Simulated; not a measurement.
# S8Yb4Cd2, PBE: a self-consistent calculation at fixed positions

Program: an electronic-structure code (development build), plane waves with its own PAW datasets. The cell matches entry 1537162 of the Crystallography Open Database, at 1.008 times its volume per atom.

## Input

Lengths are in Å, energies in eV and positions fractional. Keys for the starting density, mixing and convergence are left out.

```yaml
crystal:
  lattice:
    - [0.0, 5.551645, 5.551645]
    - [5.551645, 0.0, 5.551645]
    - [5.551645, 5.551645, 0.0]
  atoms:
    - { symbol: S, position: [0.377, 0.377, 0.377] }
    - { symbol: S, position: [0.381, 0.873, 0.873] }
    - { symbol: S, position: [0.377, 0.377, 0.869] }
    - { symbol: S, position: [0.873, 0.381, 0.873] }
    - { symbol: S, position: [0.869, 0.377, 0.377] }
    - { symbol: S, position: [0.873, 0.873, 0.873] }
    - { symbol: S, position: [0.377, 0.869, 0.377] }
    - { symbol: S, position: [0.873, 0.873, 0.381] }
    - { symbol: Yb, position: [0.625, 0.625, 0.625] }
    - { symbol: Yb, position: [0.125, 0.625, 0.625] }
    - { symbol: Yb, position: [0.625, 0.625, 0.125] }
    - { symbol: Yb, position: [0.625, 0.125, 0.625] }
    - { symbol: Cd, position: [0.0, 0.0, 0.0] }
    - { symbol: Cd, position: [0.25, 0.25, 0.25] }
kpoints:
  mp_grid: { grid: [3, 3, 3], shift: [0.0, 0.0, 0.0] }
magnetization:
  spin_polarized: false
scf:
  occupations: { method: fermi_dirac, width: 0.1114 }
  lower_state_search: "off"
hamiltonian:
  pseudopotentials: { kind: paw }
  xc: pbe
basis:
  ecutwfc: 420
```

## Result

- Free energy: -78924.4913 eV per cell, -5637.4637 eV per atom (its zero depends on the PAW datasets)
- Energy extrapolated to zero smearing: -78924.0440 eV per cell
- Valence electrons: 184
- k-points at the start of the run: 4
- Spin: not polarised

Electrons near each atom are the smooth valence density's integral over a sphere (radii in Å: S 1.32, Yb 1.40, Cd 1.40). The spheres may overlap, only waves up to 11 Å⁻¹ are summed, and the values aren't ionic charges.

| Atom | Electrons |
|---|---|
| S 1 | 5.38 |
| S 2 | 5.38 |
| S 3 | 5.38 |
| S 4 | 5.38 |
| S 5 | 5.38 |
| S 6 | 5.38 |
| S 7 | 5.38 |
| S 8 | 5.38 |
| Yb 9 | 21.98 |
| Yb 10 | 21.98 |
| Yb 11 | 21.98 |
| Yb 12 | 21.98 |
| Cd 13 | 18.88 |
| Cd 14 | 18.88 |

Long-wave Fourier components of the smooth valence density, as its integral over the cell times exp(-iG·r), in electrons:

| h k l | d, Å | Re | Im |
|---|---|---|---|
| 0 0 1 | 6.410 | -13.0 | 13.0 |
| 0 1 0 | 6.410 | -13.0 | 13.0 |
| 1 0 0 | 6.410 | -13.0 | 13.0 |
| 1 1 1 | 6.410 | -13.0 | -13.0 |
| 0 1 -1 | 3.926 | 30.9 | 0.00 |
| 1 0 -1 | 3.926 | 30.9 | 0.00 |
| 1 1 2 | 3.926 | 30.9 | 0.00 |
| 1 2 1 | 3.926 | 30.9 | 0.00 |
| 1 -1 0 | 3.926 | 30.9 | 0.00 |
| 2 1 1 | 3.926 | 30.9 | 0.00 |
| 0 1 2 | 3.348 | 38.8 | 38.8 |
| 0 2 1 | 3.348 | 38.8 | 38.8 |
| 1 0 2 | 3.348 | 38.8 | 38.8 |
| 1 1 -1 | 3.348 | 38.8 | -38.8 |

This state isn't known to be the ground state.
